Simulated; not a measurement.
# ReO6YLa2, BLYP: a self-consistent calculation at fixed positions

Program: an electronic-structure code (development build), plane waves with its own PAW datasets. The cell is a known structure type with other elements put in, then strained and with its atoms displaced. It was generated, and needn't be a real material.

## Input

Lengths are in Å, energies in eV and positions fractional. Keys for the starting density, mixing and convergence are left out.

```yaml
crystal:
  lattice:
    - [-0.051246, 4.0382, 4.113432]
    - [4.209192, -0.010463, 4.072649]
    - [4.203459, 3.991684, -0.004731]
  atoms:
    - { symbol: Re, position: [0.965368, 0.010549, 0.036788] }
    - { symbol: O, position: [0.766028, 0.242445, 0.25884] }
    - { symbol: O, position: [0.228047, 0.746261, 0.281394] }
    - { symbol: O, position: [0.251315, 0.785113, 0.704283] }
    - { symbol: O, position: [0.756339, 0.252619, 0.75272] }
    - { symbol: O, position: [0.225096, 0.267132, 0.779038] }
    - { symbol: O, position: [0.79361, 0.720138, 0.230951] }
    - { symbol: "Y", position: [0.501686, 0.514852, 0.512176] }
    - { symbol: La, position: [0.204698, 0.296276, 0.246389] }
    - { symbol: La, position: [0.748091, 0.750798, 0.75473] }
kpoints:
  mp_grid: { grid: [4, 4, 4], shift: [0.5, 0.5, 0.5] }
magnetization:
  spin_polarized: false
scf:
  occupations: { method: fermi_dirac, width: 0.0484 }
  lower_state_search: "off"
hamiltonian:
  pseudopotentials: { kind: paw }
  xc: blyp
basis:
  ecutwfc: 420
```

## Result

- Free energy: -30717.8994 eV per cell, -3071.7899 eV per atom (its zero depends on the PAW datasets)
- Energy extrapolated to zero smearing: -30717.8715 eV per cell
- Valence electrons: 84
- k-points at the start of the run: 32
- Spin: not polarised

Electrons near each atom are the smooth valence density's integral over a sphere (radii in Å: Re 1.40, O 0.95, Y 1.40, La 1.40). The spheres may overlap, only waves up to 11 Å⁻¹ are summed, and the values aren't ionic charges.

| Atom | Electrons |
|---|---|
| Re 1 | 14.19 |
| O 2 | 5.76 |
| O 3 | 5.76 |
| O 4 | 5.71 |
| O 5 | 5.79 |
| O 6 | 5.70 |
| O 7 | 5.83 |
| Y 8 | 9.97 |
| La 9 | 8.14 |
| La 10 | 8.10 |

Long-wave Fourier components of the smooth valence density, as its integral over the cell times exp(-iG·r), in electrons:

| h k l | d, Å | Re | Im |
|---|---|---|---|
| 1 0 0 | 4.803 | 9.01 | 2.62 |
| 0 1 0 | 4.739 | 1.20 | 0.07 |
| 0 0 1 | 4.730 | 2.39 | -2.14 |
| 1 1 1 | 4.725 | 1.70 | 0.55 |
| 0 1 1 | 4.231 | 15.3 | -3.83 |
| 1 1 0 | 4.095 | 15.8 | 0.12 |
| 1 0 1 | 4.020 | 16.0 | -2.18 |
| 1 0 -1 | 2.959 | 11.8 | 8.16 |
| 1 -1 0 | 2.935 | 10.6 | 3.33 |
| 1 2 1 | 2.927 | 12.0 | -3.09 |
| 1 1 2 | 2.895 | 11.4 | -3.84 |
| 2 1 1 | 2.881 | 11.3 | 1.48 |
| 0 1 -1 | 2.856 | 10.7 | -3.17 |
| 1 -1 -1 | 2.551 | 5.18 | 2.16 |

This state isn't known to be the ground state.
